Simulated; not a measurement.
# Mn2Sn4, HSE06: a self-consistent calculation at fixed positions

Program: an electronic-structure code (development build), plane waves with its own PAW datasets. The cell matches entry 1524517 of the Crystallography Open Database, at 1.018 times its volume per atom.

## Input

Lengths are in Å, energies in eV and positions fractional. Keys for the starting density, mixing and convergence are left out.

```yaml
crystal:
  lattice:
    - [-3.349148, 3.349148, 2.739572]
    - [3.349148, -3.349148, 2.739572]
    - [3.349148, 3.349148, -2.739572]
  atoms:
    - { symbol: Mn, position: [0.25, 0.25, 0.0] }
    - { symbol: Mn, position: [0.75, 0.75, 0.0] }
    - { symbol: Sn, position: [0.6623, 0.1623, 0.8246] }
    - { symbol: Sn, position: [0.1623, 0.3377, 0.5] }
    - { symbol: Sn, position: [0.3377, 0.8377, 0.1754] }
    - { symbol: Sn, position: [0.8377, 0.6623, 0.5] }
kpoints:
  mp_grid: { grid: [3, 3, 2], shift: [0, 0, 0] }
magnetization:
  spin_polarized: false
scf:
  occupations: { method: fermi_dirac }
hamiltonian:
  pseudopotentials: { kind: paw }
  xc: hse06
basis:
  ecutwfc: 420
```

## Result

The hybrid ran on the mesh above. Its free energy and density were then corrected to a 4×4×4 mesh, by adding the change that a PBE run showed between the two meshes.

- Free energy: -31904.6084 eV per cell, -5317.4347 eV per atom (its zero depends on the PAW datasets)
- Valence electrons: 86
- k-points at the start of the run: 8
- Spin: not polarised

Electrons near each atom are the smooth valence density's integral over a sphere (radii in Å: Mn 1.40, Sn 1.40). The spheres may overlap, only waves up to 11 Å⁻¹ are summed, and the values aren't ionic charges.

| Atom | Electrons |
|---|---|
| Mn 1 | 14.42 |
| Mn 2 | 14.42 |
| Sn 3 | 12.21 |
| Sn 4 | 12.20 |
| Sn 5 | 12.21 |
| Sn 6 | 12.20 |

Long-wave Fourier components of the smooth valence density, as its integral over the cell times exp(-iG·r), in electrons:

| h k l | d, Å | Re | Im |
|---|---|---|---|
| 0 0 1 | 4.736 | 13.6 | 0.00 |
| 1 -1 0 | 4.736 | 13.6 | 0.00 |
| 1 -1 -1 | 3.349 | 6.17 | 0.00 |
| 1 -1 1 | 3.349 | 6.17 | 0.00 |
| 1 1 -1 | 2.740 | 10.3 | 0.00 |
| 2 -1 -1 | 2.628 | -21.8 | 0.00 |
| 0 1 1 | 2.628 | 21.9 | 0.00 |
| 0 1 -2 | 2.628 | -21.9 | 0.00 |
| 1 0 1 | 2.628 | -21.9 | 0.00 |
| 1 0 -2 | 2.628 | 21.9 | 0.00 |
| 1 -2 0 | 2.628 | -21.9 | 0.00 |
| 1 -2 1 | 2.628 | 21.8 | 0.00 |
| 2 -1 0 | 2.628 | 21.9 | 0.00 |
| 0 2 -1 | 2.372 | -24.7 | 0.00 |

This state isn't known to be the ground state.
